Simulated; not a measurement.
# TiKNa2O2, a composed functional: a self-consistent calculation at fixed positions

Program: an electronic-structure code (development build), plane waves with its own PAW datasets. The cell is a known structure type with other elements put in, at an estimated volume. It was generated, and needn't be a real material.

## Input

Lengths are in Å, energies in eV and positions fractional. Keys for the starting density, mixing and convergence are left out.

```yaml
crystal:
  lattice:
    - [0.0, 4.297814, 0.0]
    - [4.297814, 0.0, 0.0]
    - [2.148907, 2.148907, -5.40877]
  atoms:
    - { symbol: Ti, position: [0.0, 0.0, 0.0], spin: 1.0 }
    - { symbol: K, position: [0.581, 0.581, 0.838] }
    - { symbol: Na, position: [0.266, 0.766, 0.468] }
    - { symbol: Na, position: [0.766, 0.266, 0.468] }
    - { symbol: O, position: [0.833, 0.833, 0.334] }
    - { symbol: O, position: [0.159, 0.159, 0.682] }
kpoints:
  mp_grid: { grid: [5, 5, 4], shift: [0, 0, 0] }
magnetization:
  spin_polarized: true
scf:
  occupations: { method: gaussian, width: 0.1404 }
hamiltonian:
  pseudopotentials: { kind: paw }
  xc:
    exchange: pbe
    correlation: pbe
    exx: { coeff: 0.144, omega: 0.319 }
basis:
  ecutwfc: 420
```

## Result

- Free energy: -8146.8192 eV per cell, -1357.8032 eV per atom (its zero depends on the PAW datasets)
- Energy extrapolated to zero smearing: -8146.8143 eV per cell
- Valence electrons: 51
- k-points at the start of the run: 33
- Spin: collinear
- Total spin moment of the cell: about 1.3 μB

Electrons near each atom are the smooth valence density's integral over a sphere (radii in Å: Ti 1.40, K 1.40, Na 1.40, O 0.95). The spheres may overlap, only waves up to 11 Å⁻¹ are summed, and the values aren't ionic charges. The spin moments are the program's own, from other spheres that don't overlap.

| Atom | Electrons | Spin moment, μB |
|---|---|---|
| Ti 1 | 12.01 | 0.59 |
| K 2 | 7.97 | 0.04 |
| Na 3 | 8.47 | 0.00 |
| Na 4 | 8.47 | 0.00 |
| O 5 | 5.75 | -0.03 |
| O 6 | 5.77 | -0.03 |

Long-wave Fourier components of the smooth valence density, as its integral over the cell times exp(-iG·r), in electrons:

| h k l | d, Å | Re | Im |
|---|---|---|---|
| 0 0 1 | 5.409 | -6.92 | 3.15 |
| 0 1 0 | 3.994 | 8.83 | 3.20 |
| 0 1 1 | 3.994 | 8.83 | -3.20 |
| 1 0 0 | 3.994 | 8.83 | 3.20 |
| 1 0 1 | 3.994 | 8.83 | -3.20 |
| 1 1 1 | 3.039 | 8.22 | 0.00 |
| 1 -1 0 | 3.039 | 8.22 | 0.00 |
| 0 1 2 | 2.762 | -1.99 | -3.99 |
| 0 1 -1 | 2.762 | -1.99 | 3.99 |
| 1 0 2 | 2.762 | -1.99 | -3.99 |
| 1 0 -1 | 2.762 | -1.99 | 3.99 |
| 0 0 2 | 2.704 | 11.6 | 9.60 |
| 1 1 0 | 2.649 | 17.4 | -6.53 |
| 1 1 2 | 2.649 | 17.4 | 6.53 |

This state isn't known to be the ground state.
